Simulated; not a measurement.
# Pt6Mo2, r2SCAN: a self-consistent calculation at fixed positions

Program: an electronic-structure code (development build), plane waves with its own PAW datasets. The cell is a slab in vacuum. It was generated, and needn't be a real material.

## Input

Lengths are in Å, energies in eV and positions fractional. Keys for the starting density, mixing and convergence are left out.

```yaml
crystal:
  lattice:
    - [5.552307, 0.0, 0.0]
    - [-0.185546, -4.631444, 0.0]
    - [0.0, 0.0, 15.892102]
  atoms:
    - { symbol: Pt, position: [0.859676, 0.280273, 0.032706] }
    - { symbol: Pt, position: [0.670298, 0.782658, 0.272245] }
    - { symbol: Pt, position: [0.359526, 0.258177, 0.020139] }
    - { symbol: Pt, position: [0.399243, 0.749316, 0.126528] }
    - { symbol: Pt, position: [0.151171, 0.257451, 0.178434] }
    - { symbol: Pt, position: [0.899182, 0.735499, 0.126412] }
    - { symbol: Mo, position: [0.642761, 0.271799, 0.178572] }
    - { symbol: Mo, position: [0.166898, 0.732606, 0.271027] }
kpoints:
  mp_grid: { grid: [3, 4, 1], shift: [0.0, 0.0, 0.0] }
magnetization:
  spin_polarized: false
scf:
  occupations: { method: cold, width: 0.1569 }
  lower_state_search: "off"
hamiltonian:
  pseudopotentials: { kind: paw }
  xc: r2scan
basis:
  ecutwfc: 500
```

## Result

- Free energy: -85148.0159 eV per cell, -10643.5020 eV per atom (its zero depends on the PAW datasets)
- Energy extrapolated to zero smearing: -85148.0108 eV per cell
- Valence electrons: 136
- k-points at the start of the run: 7
- Spin: not polarised

Electrons near each atom are the smooth valence density's integral over a sphere (radii in Å: Pt 1.40, Mo 1.40). The spheres may overlap, only waves up to 11 Å⁻¹ are summed, and the values aren't ionic charges.

| Atom | Electrons |
|---|---|
| Pt 1 | 16.89 |
| Pt 2 | 16.95 |
| Pt 3 | 16.78 |
| Pt 4 | 17.02 |
| Pt 5 | 17.06 |
| Pt 6 | 17.07 |
| Mo 7 | 12.43 |
| Mo 8 | 12.31 |

Long-wave Fourier components of the smooth valence density, as its integral over the cell times exp(-iG·r), in electrons:

| h k l | d, Å | Re | Im |
|---|---|---|---|
| 0 0 1 | 15.892 | 68.8 | -90.2 |
| 0 0 2 | 7.946 | -15.7 | -59.2 |
| 1 0 0 | 5.548 | -0.03 | 0.20 |
| 0 0 3 | 5.297 | -10.8 | -5.12 |
| 1 0 1 | 5.238 | 2.30 | -3.02 |
| 1 0 -1 | 5.238 | -0.36 | -1.73 |
| 0 1 0 | 4.631 | -5.16 | -0.06 |
| 1 0 2 | 4.549 | -2.41 | -5.09 |
| 1 0 -2 | 4.549 | 2.31 | 1.70 |
| 0 1 1 | 4.447 | 11.8 | -19.8 |
| 0 1 -1 | 4.447 | -22.8 | -23.2 |
| 0 1 2 | 4.001 | -9.37 | -28.5 |
| 0 1 -2 | 4.001 | 2.62 | -37.6 |
| 0 0 4 | 3.973 | 8.88 | -4.88 |

This state isn't known to be the ground state.
